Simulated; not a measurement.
# Nd3Ge4Li4, r2SCAN: a self-consistent calculation at fixed positions

Program: an electronic-structure code (development build), plane waves with its own PAW datasets. The cell is a known structure type with other elements put in, at an estimated volume. It was generated, and needn't be a real material.

## Input

Lengths are in Å, energies in eV and positions fractional. Keys for the starting density, mixing and convergence are left out.

```yaml
crystal:
  lattice:
    - [0.0, 6.86448, 0.0]
    - [4.467605, 0.0, 0.0]
    - [2.233803, 3.43224, -7.425877]
  atoms:
    - { symbol: Nd, position: [0.0, 0.0, 0.0] }
    - { symbol: Nd, position: [0.36734, 0.86734, 0.26532] }
    - { symbol: Nd, position: [0.63266, 0.13266, 0.73468] }
    - { symbol: Ge, position: [0.68203, 0.5, 0.0] }
    - { symbol: Ge, position: [0.31797, 0.5, 0.0] }
    - { symbol: Ge, position: [0.21293, 0.21293, 0.57414] }
    - { symbol: Ge, position: [0.78707, 0.78707, 0.42586] }
    - { symbol: Li, position: [0.6411, 0.3304, 0.3392] }
    - { symbol: Li, position: [0.0197, 0.3304, 0.3392] }
    - { symbol: Li, position: [0.3589, 0.6696, 0.6608] }
    - { symbol: Li, position: [0.9803, 0.6696, 0.6608] }
kpoints:
  mp_grid: { grid: [3, 4, 3], shift: [0.0, 0.0, 0.5] }
magnetization:
  spin_polarized: false
scf:
  occupations: { method: cold, width: 0.0318 }
hamiltonian:
  pseudopotentials: { kind: paw }
  xc: r2scan
basis:
  ecutwfc: 500
```

## Result

- Free energy: -40066.2879 eV per cell, -3642.3898 eV per atom (its zero depends on the PAW datasets)
- Energy extrapolated to zero smearing: -40066.2863 eV per cell
- Valence electrons: 110
- k-points at the start of the run: 19 (the crystal's symmetry wasn't imposed)
- Spin: not polarised

Electrons near each atom are the smooth valence density's integral over a sphere (radii in Å: Nd 1.40, Ge 1.40, Li 1.40). The spheres may overlap, only waves up to 11 Å⁻¹ are summed, and the values aren't ionic charges.

| Atom | Electrons |
|---|---|
| Nd 1 | 11.50 |
| Nd 2 | 11.47 |
| Nd 3 | 11.47 |
| Ge 4 | 13.07 |
| Ge 5 | 13.07 |
| Ge 6 | 12.98 |
| Ge 7 | 12.98 |
| Li 8 | 2.88 |
| Li 9 | 2.88 |
| Li 10 | 2.88 |
| Li 11 | 2.88 |

Long-wave Fourier components of the smooth valence density, as its integral over the cell times exp(-iG·r), in electrons:

| h k l | d, Å | Re | Im |
|---|---|---|---|
| 0 0 1 | 7.426 | 6.70 | 0.00 |
| 1 0 0 | 6.231 | -6.68 | 0.00 |
| 1 0 1 | 6.231 | -6.69 | 0.00 |
| 0 1 1 | 4.278 | -0.43 | 0.00 |
| 0 1 0 | 4.278 | -0.42 | 0.00 |
| 1 0 2 | 4.015 | -4.29 | 0.00 |
| 1 0 -1 | 4.015 | -4.27 | 0.00 |
| 1 1 1 | 3.744 | 19.6 | 0.00 |
| 1 -1 0 | 3.744 | 19.6 | 0.00 |
| 0 0 2 | 3.713 | 23.1 | 0.00 |
| 2 0 1 | 3.432 | 24.1 | 0.00 |
| 1 1 2 | 3.343 | 0.42 | 0.00 |
| 1 -1 -1 | 3.343 | 0.43 | 0.00 |
| 1 1 0 | 3.343 | 0.43 | 0.00 |

This state isn't known to be the ground state.
